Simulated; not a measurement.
# CaCN2, PBE: a self-consistent calculation at fixed positions

Program: an electronic-structure code (development build), plane waves with its own PAW datasets. The cell is strained, with displaced atoms. It was generated, and needn't be a real material. It carries a charge of +1 e.

## Input

Lengths are in Å, energies in eV and positions fractional. Keys for the starting density, mixing and convergence are left out.

```yaml
crystal:
  lattice:
    - [1.353795, -3.480861, 0.005078]
    - [0.008297, 2.030062, -3.062891]
    - [3.615066, 3.524965, 0.009945]
  atoms:
    - { symbol: Ca, position: [0.917199, 0.926969, 0.93931], spin: 0.25 }
    - { symbol: C, position: [0.467116, 0.401383, 0.504698], spin: 0.25 }
    - { symbol: "N", position: [0.350215, 0.679025, 0.108831], spin: 0.25 }
    - { symbol: "N", position: [0.654888, 0.359034, 0.896896], spin: 0.25 }
kpoints:
  mp_grid: { grid: [6, 6, 4], shift: [0.5, 0.0, 0.5] }
magnetization:
  spin_polarized: true
scf:
  occupations: { method: fermi_dirac, width: 0.0771 }
hamiltonian:
  pseudopotentials: { kind: paw }
  xc: pbe
basis:
  ecutwfc: 420
total_charge: 1.0
```

## Result

- Free energy: -2832.5951 eV per cell, -708.1488 eV per atom (its zero depends on the PAW datasets)
- Energy extrapolated to zero smearing: -2832.5717 eV per cell
- Valence electrons: 23
- k-points at the start of the run: 72
- Spin: collinear, with every site's spin moment under 0.01 μB

Electrons near each atom are the smooth valence density's integral over a sphere (radii in Å: Ca 1.40, C 1.06, N 1.02). The spheres may overlap, only waves up to 11 Å⁻¹ are summed, and the values aren't ionic charges.

| Atom | Electrons |
|---|---|
| Ca 1 | 9.36 |
| C 2 | 3.03 |
| N 3 | 4.42 |
| N 4 | 4.59 |

Long-wave Fourier components of the smooth valence density, as the integral over the cell of the density times exp(-iG·r), in electrons:

| h k l | d, Å | Re | Im |
|---|---|---|---|
| 0 0 1 | 4.519 | 10.5 | 2.73 |
| 1 -1 -1 | 3.152 | -2.22 | -1.77 |
| 1 0 0 | 3.105 | -0.89 | 2.53 |
| 0 1 0 | 3.062 | -0.09 | 1.74 |
| 1 0 -1 | 2.911 | 7.77 | 1.30 |
| 1 -1 0 | 2.885 | 4.90 | -0.74 |
| 0 1 1 | 2.865 | 5.83 | 5.04 |
| 1 -1 -2 | 2.363 | -0.04 | -4.12 |
| 1 0 1 | 2.310 | -0.66 | 3.92 |
| 0 1 -1 | 2.298 | 0.76 | 1.70 |
| 0 0 2 | 2.259 | 5.61 | 3.00 |
| 1 0 -2 | 2.084 | 5.50 | -1.21 |
| 0 1 2 | 2.063 | 3.28 | 2.50 |
| 1 -1 1 | 2.052 | 3.55 | 2.24 |

This state isn't known to be the ground state.
